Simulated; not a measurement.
# F6AgSn, PBE with spin-orbit coupling: a self-consistent calculation at fixed positions

Program: an electronic-structure code (development build), plane waves with its own PAW datasets. The cell matches entry 1509332 of the Crystallography Open Database, at 0.981 times its volume per atom.

## Input

Lengths are in Å, energies in eV and positions fractional. Keys for the starting density, mixing and convergence are left out.

```yaml
crystal:
  lattice:
    - [5.170726, 0.0, 0.0]
    - [-2.512879, 4.574681, 0.0]
    - [0.06837, -2.728194, 4.885422]
  atoms:
    - { symbol: F, position: [0.2508, 0.8537, 0.7367] }
    - { symbol: F, position: [0.7492, 0.1463, 0.2633] }
    - { symbol: F, position: [0.5758, 0.4399, 0.7232] }
    - { symbol: F, position: [0.4242, 0.5601, 0.2768] }
    - { symbol: F, position: [0.8644, 0.1243, 0.7376] }
    - { symbol: F, position: [0.1356, 0.8757, 0.2624] }
    - { symbol: Ag, position: [0.0, 0.0, 0.0] }
    - { symbol: Sn, position: [0.5, 0.0, 0.5] }
kpoints:
  mp_grid: { grid: [4, 5, 4], shift: [0.5, 0.0, 0.0] }
magnetization:
  noncollinear: true
  spin_orbit: true
scf:
  occupations: { method: cold, width: 0.1418 }
hamiltonian:
  pseudopotentials: { kind: paw_fr }
  xc: pbe
total_charge: -1
basis:
  ecutwfc: 420
```

## Result

- Free energy: -18462.8311 eV per cell, -2307.8539 eV per atom (its zero depends on the PAW datasets)
- Energy extrapolated to zero smearing: -18462.8311 eV per cell
- Valence electrons: 76
- k-points at the start of the run: 40
- Spin: spinor wavefunctions, with every site's spin moment under 0.01 μB

Electrons near each atom are the smooth valence density's integral over a sphere (radii in Å: F 0.96, Ag 1.40, Sn 1.40). The spheres may overlap, only waves up to 11 Å⁻¹ are summed, and the values aren't ionic charges.

| Atom | Electrons |
|---|---|
| F 1 | 6.78 |
| F 2 | 6.78 |
| F 3 | 6.77 |
| F 4 | 6.77 |
| F 5 | 6.78 |
| F 6 | 6.78 |
| Ag 7 | 18.35 |
| Sn 8 | 13.24 |

Long-wave Fourier components of the smooth valence density, as its integral over the cell times exp(-iG·r), in electrons:

| h k l | d, Å | Re | Im |
|---|---|---|---|
| 0 0 1 | 4.885 | 1.06 | 0.00 |
| 1 0 0 | 4.390 | 2.28 | 0.00 |
| 1 -1 0 | 4.291 | 2.72 | 0.00 |
| 0 1 -1 | 4.279 | 2.45 | 0.00 |
| 0 1 0 | 3.994 | 29.3 | 0.00 |
| 1 -1 1 | 3.796 | 27.7 | 0.00 |
| 1 0 -1 | 3.763 | 27.5 | 0.00 |
| 1 0 1 | 2.924 | 19.2 | 0.00 |
| 1 -1 -1 | 2.851 | 15.8 | 0.00 |
| 0 1 -2 | 2.770 | 16.2 | 0.00 |
| 1 1 -1 | 2.639 | 9.13 | 0.00 |
| 1 -2 1 | 2.606 | 1.76 | 0.00 |
| 2 -1 0 | 2.584 | 2.12 | 0.00 |
| 0 1 1 | 2.544 | 7.40 | 0.00 |

This state isn't known to be the ground state.
